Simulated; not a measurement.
# Ag6Bi2S4, PBE: a self-consistent calculation at fixed positions

Program: an electronic-structure code (development build), plane waves with its own PAW datasets. The cell is disordered. It was generated, and needn't be a real material.

## Input

Lengths are in Å, energies in eV and positions fractional. Keys for the starting density, mixing and convergence are left out.

```yaml
crystal:
  lattice:
    - [4.922391, -0.618658, 0.697658]
    - [-0.644555, 6.948571, -0.895374]
    - [0.433451, 0.977011, 7.612512]
  atoms:
    - { symbol: Ag, position: [0.704761, 0.743839, 0.416173] }
    - { symbol: Ag, position: [0.968522, 0.534716, 0.100144] }
    - { symbol: Bi, position: [0.619861, 0.316668, 0.426347] }
    - { symbol: Bi, position: [0.123377, 0.198548, 0.249368] }
    - { symbol: Ag, position: [0.645334, 0.147141, 0.035724] }
    - { symbol: Ag, position: [0.236833, 0.930904, 0.505688] }
    - { symbol: S, position: [0.985335, 0.906807, 0.027953] }
    - { symbol: S, position: [0.872771, 0.226126, 0.690725] }
    - { symbol: S, position: [0.318412, 0.455819, 0.702567] }
    - { symbol: S, position: [0.506532, 0.670171, 0.116736] }
    - { symbol: Ag, position: [0.866207, 0.606667, 0.739788] }
    - { symbol: Ag, position: [0.427498, 0.823847, 0.817956] }
kpoints:
  mp_grid: { grid: [4, 3, 3], shift: [0.0, 0.0, 0.0] }
magnetization:
  spin_polarized: false
scf:
  occupations: { method: fermi_dirac }
  lower_state_search: "off"
hamiltonian:
  pseudopotentials: { kind: paw }
  xc: pbe
basis:
  ecutwfc: 420
```

## Result

- Free energy: -73940.9964 eV per cell, -6161.7497 eV per atom (its zero depends on the PAW datasets)
- Energy extrapolated to zero smearing: -73940.9253 eV per cell
- Valence electrons: 168
- k-points at the start of the run: 19
- Spin: not polarised

Electrons near each atom are the smooth valence density's integral over a sphere (radii in Å: Ag 1.40, Bi 1.40, S 1.32). The spheres may overlap, only waves up to 11 Å⁻¹ are summed, and the values aren't ionic charges.

| Atom | Electrons |
|---|---|
| Ag 1 | 17.95 |
| Ag 2 | 18.03 |
| Bi 3 | 12.87 |
| Bi 4 | 12.87 |
| Ag 5 | 17.98 |
| Ag 6 | 17.97 |
| S 7 | 5.20 |
| S 8 | 5.16 |
| S 9 | 5.20 |
| S 10 | 5.16 |
| Ag 11 | 17.97 |
| Ag 12 | 17.96 |

Long-wave Fourier components of the smooth valence density, as its integral over the cell times exp(-iG·r), in electrons:

| h k l | d, Å | Re | Im |
|---|---|---|---|
| 0 0 1 | 7.560 | -1.44 | -2.55 |
| 0 1 0 | 6.843 | -0.72 | 17.7 |
| 0 1 1 | 5.168 | -30.0 | -11.0 |
| 0 1 -1 | 4.983 | 17.0 | -6.33 |
| 1 0 0 | 4.795 | 0.02 | 19.6 |
| 1 -1 0 | 4.442 | -21.3 | -20.7 |
| 1 0 1 | 4.428 | 10.5 | -0.77 |
| 1 -1 1 | 4.096 | -28.1 | 0.88 |
| 0 0 2 | 3.780 | 9.50 | -0.97 |
| 1 0 -1 | 3.753 | 1.99 | 14.6 |
| 1 -1 -1 | 3.610 | -30.8 | 32.5 |
| 1 1 0 | 3.558 | -18.8 | -23.5 |
| 1 1 1 | 3.428 | -0.38 | 21.9 |
| 0 2 0 | 3.421 | -15.1 | -9.75 |

This state isn't known to be the ground state.
